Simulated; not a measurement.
# F6TiRb2K, revPBE +U: a self-consistent calculation at fixed positions

Program: an electronic-structure code (development build), plane waves with its own PAW datasets. The cell is strained, with displaced atoms. It was generated, and needn't be a real material.

## Input

Lengths are in Å, energies in eV and positions fractional. Keys for the starting density, mixing and convergence are left out.

```yaml
crystal:
  lattice:
    - [0.118759, 4.246161, 4.538752]
    - [4.302073, 0.077777, 4.579734]
    - [4.360423, 4.345493, 0.019427]
  atoms:
    - { symbol: F, position: [0.791875, 0.185506, 0.2572] }
    - { symbol: F, position: [0.213564, 0.775822, 0.214982] }
    - { symbol: F, position: [0.240589, 0.770651, 0.75586] }
    - { symbol: F, position: [0.777932, 0.190592, 0.777461] }
    - { symbol: F, position: [0.209271, 0.173241, 0.811717] }
    - { symbol: F, position: [0.761082, 0.733581, 0.208701] }
    - { symbol: Ti, position: [0.980819, 0.962162, 0.059431] }
    - { symbol: Rb, position: [0.281866, 0.251329, 0.220034] }
    - { symbol: Rb, position: [0.723549, 0.772834, 0.784654] }
    - { symbol: K, position: [0.506576, 0.440415, 0.525061] }
kpoints:
  mp_grid: { grid: [4, 4, 4], shift: [0.5, 0.5, 0.0] }
magnetization:
  spin_polarized: false
scf:
  occupations: { method: fermi_dirac }
  lower_state_search: "off"
hamiltonian:
  pseudopotentials: { kind: paw }
  xc: revpbe
  hubbard: { projectors: atomic, sites: [{ species: Ti, l: d, u_eff: 3.8 }] }
basis:
  ecutwfc: 420
```

## Result

- Free energy: -15454.0907 eV per cell, -1545.4091 eV per atom (its zero depends on the PAW datasets)
- Energy extrapolated to zero smearing: -15454.0219 eV per cell
- Valence electrons: 81
- k-points at the start of the run: 32
- Spin: not polarised

Electrons near each atom are the smooth valence density's integral over a sphere (radii in Å: F 0.96, Ti 1.40, Rb 1.40, K 1.40). The spheres may overlap, only waves up to 11 Å⁻¹ are summed, and the values aren't ionic charges.

| Atom | Electrons |
|---|---|
| F 1 | 6.81 |
| F 2 | 6.87 |
| F 3 | 6.72 |
| F 4 | 6.75 |
| F 5 | 6.74 |
| F 6 | 6.73 |
| Ti 7 | 12.39 |
| Rb 8 | 7.47 |
| Rb 9 | 7.49 |
| K 10 | 8.07 |

Eigenvalues of the Hubbard occupation matrices (for one spin):

- Ti 7 3d: 0.19 0.21 0.30 0.38 0.60

Long-wave Fourier components of the smooth valence density, as the integral over the cell of the density times exp(-iG·r), in electrons:

| h k l | d, Å | Re | Im |
|---|---|---|---|
| 1 1 1 | 5.113 | 4.81 | -0.70 |
| 0 0 1 | 5.084 | 11.2 | -2.38 |
| 0 1 0 | 4.984 | 12.8 | 1.15 |
| 1 0 0 | 4.923 | 6.83 | 1.52 |
| 1 1 0 | 4.549 | 17.1 | 4.10 |
| 0 1 1 | 4.269 | 16.4 | 4.55 |
| 1 0 1 | 4.254 | 16.6 | -5.11 |
| 1 2 1 | 3.135 | 11.6 | -2.08 |
| 0 1 -1 | 3.115 | 10.7 | 4.06 |
| 2 1 1 | 3.099 | 11.8 | -7.22 |
| 1 0 -1 | 3.092 | 10.0 | 3.24 |
| 1 1 2 | 3.078 | 9.11 | -2.35 |
| 1 -1 0 | 2.953 | 10.9 | -1.39 |
| 2 2 1 | 2.727 | 1.88 | -2.24 |

This state isn't known to be the ground state.
